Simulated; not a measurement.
# K2As2Li2, a composed functional: a self-consistent calculation at fixed positions

Program: an electronic-structure code (development build), plane waves with its own PAW datasets. The cell is a known structure type with other elements put in, at an estimated volume. It was generated, and needn't be a real material.

## Input

Lengths are in Å, energies in eV and positions fractional. Keys for the starting density, mixing and convergence are left out.

```yaml
crystal:
  lattice:
    - [4.810621, 0.0, 0.0]
    - [-2.40531, 4.166124, 0.0]
    - [0.0, 0.0, 8.85283]
  atoms:
    - { symbol: K, position: [0.0, 0.0, 0.0] }
    - { symbol: K, position: [0.0, 0.0, 0.5] }
    - { symbol: As, position: [0.6667, 0.3333, 0.25] }
    - { symbol: As, position: [0.3334, 0.6667, 0.75] }
    - { symbol: Li, position: [0.3333, 0.6667, 0.25] }
    - { symbol: Li, position: [0.6666, 0.3333, 0.75] }
kpoints:
  mp_grid: { grid: [4, 4, 2], shift: [0.0, 0.0, 0.5] }
magnetization:
  spin_polarized: false
scf:
  occupations: { method: fermi_dirac }
  lower_state_search: "off"
hamiltonian:
  pseudopotentials: { kind: paw }
  xc: { exchange: r2scan, correlation: pbesol }
basis:
  ecutwfc: 500
```

## Result

- Free energy: -13245.5356 eV per cell, -2207.5893 eV per atom (its zero depends on the PAW datasets)
- Energy extrapolated to zero smearing: -13245.4015 eV per cell
- Valence electrons: 54
- k-points at the start of the run: 7
- Spin: not polarised

Electrons near each atom are the smooth valence density's integral over a sphere (radii in Å: K 1.40, As 1.40, Li 1.40). The spheres may overlap, only waves up to 11 Å⁻¹ are summed, and the values aren't ionic charges.

| Atom | Electrons |
|---|---|
| K 1 | 7.84 |
| K 2 | 7.84 |
| As 3 | 13.88 |
| As 4 | 13.88 |
| Li 5 | 2.51 |
| Li 6 | 2.51 |

Long-wave Fourier components of the smooth valence density, as its integral over the cell times exp(-iG·r), in electrons:

| h k l | d, Å | Re | Im |
|---|---|---|---|
| 0 0 2 | 4.426 | -16.2 | 0.00 |
| 0 1 0 | 4.166 | -1.44 | 0.00 |
| 1 -1 0 | 4.166 | -1.45 | 0.00 |
| 1 0 0 | 4.166 | -1.45 | 0.00 |
| 0 1 1 | 3.770 | -16.5 | 0.00 |
| 0 1 -1 | 3.770 | 16.5 | 0.00 |
| 1 -1 1 | 3.770 | -16.5 | 0.01 |
| 1 -1 -1 | 3.770 | 16.5 | -0.01 |
| 1 0 1 | 3.770 | 16.5 | -0.01 |
| 1 0 -1 | 3.770 | -16.5 | 0.01 |
| 0 1 2 | 3.034 | 22.2 | 0.00 |
| 0 1 -2 | 3.034 | 22.2 | 0.00 |
| 1 -1 2 | 3.034 | 22.2 | 0.00 |
| 1 -1 -2 | 3.034 | 22.2 | 0.00 |

This state isn't known to be the ground state.
